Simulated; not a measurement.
# Ba2, a composed functional: a self-consistent calculation at fixed positions

Program: an electronic-structure code (development build), plane waves with its own PAW datasets. The cell is strained, with displaced atoms. It was generated, and needn't be a real material.

## Input

Lengths are in Å, energies in eV and positions fractional. Keys for the starting density, mixing and convergence are left out.

```yaml
crystal:
  lattice:
    - [0.039086, 4.86015, 4.961788]
    - [2.380441, -2.436081, 2.506443]
    - [2.786073, 2.65844, -2.689716]
  atoms:
    - { symbol: Ba, position: [0.959391, 0.894108, 0.891882] }
    - { symbol: Ba, position: [0.492713, 0.549907, 0.598979] }
kpoints:
  mp_grid: { grid: [2, 3, 3], shift: [0, 0, 0] }
magnetization:
  spin_polarized: false
scf:
  occupations: { method: fermi_dirac, width: 0.0647 }
hamiltonian:
  pseudopotentials: { kind: paw }
  xc: { preset: r2scan0, exx: 0.273 }
basis:
  ecutwfc: 500
```

## Result

The hybrid ran on the mesh above. Its free energy and density were then corrected to a 3×5×4 mesh, by adding the change that an r2SCAN run showed between the two meshes.

- Free energy: -11928.8668 eV per cell, -5964.4334 eV per atom (its zero depends on the PAW datasets)
- Valence electrons: 20
- k-points at the start of the run: 10
- Spin: not polarised

Electrons near each atom are the smooth valence density's integral over a sphere (radii in Å: Ba 1.40). The spheres may overlap, only waves up to 11 Å⁻¹ are summed, and the values aren't ionic charges.

| Atom | Electrons |
|---|---|
| Ba 1 | 7.31 |
| Ba 2 | 7.31 |

Long-wave Fourier components of the smooth valence density, as its integral over the cell times exp(-iG·r), in electrons:

| h k l | d, Å | Re | Im |
|---|---|---|---|
| 1 0 0 | 6.944 | -0.25 | 1.64 |
| 0 0 1 | 4.432 | -0.19 | 6.73 |
| 0 1 0 | 3.989 | -0.81 | 4.55 |
| 1 0 -1 | 3.739 | 7.92 | 0.97 |
| 1 0 1 | 3.732 | 6.68 | 1.21 |
| 0 1 -1 | 3.621 | 8.63 | 1.28 |
| 1 1 0 | 3.491 | 6.71 | 2.27 |
| 2 0 0 | 3.472 | 7.67 | 2.38 |
| 1 -1 0 | 3.427 | 7.76 | -0.20 |
| 1 1 -1 | 3.239 | 0.13 | -0.43 |
| 1 -1 1 | 3.183 | -0.01 | 1.91 |
| 2 0 -1 | 2.736 | 0.68 | -2.42 |
| 2 0 1 | 2.730 | -1.40 | 4.10 |
| 2 1 0 | 2.647 | -1.60 | 3.10 |

This state isn't known to be the ground state.
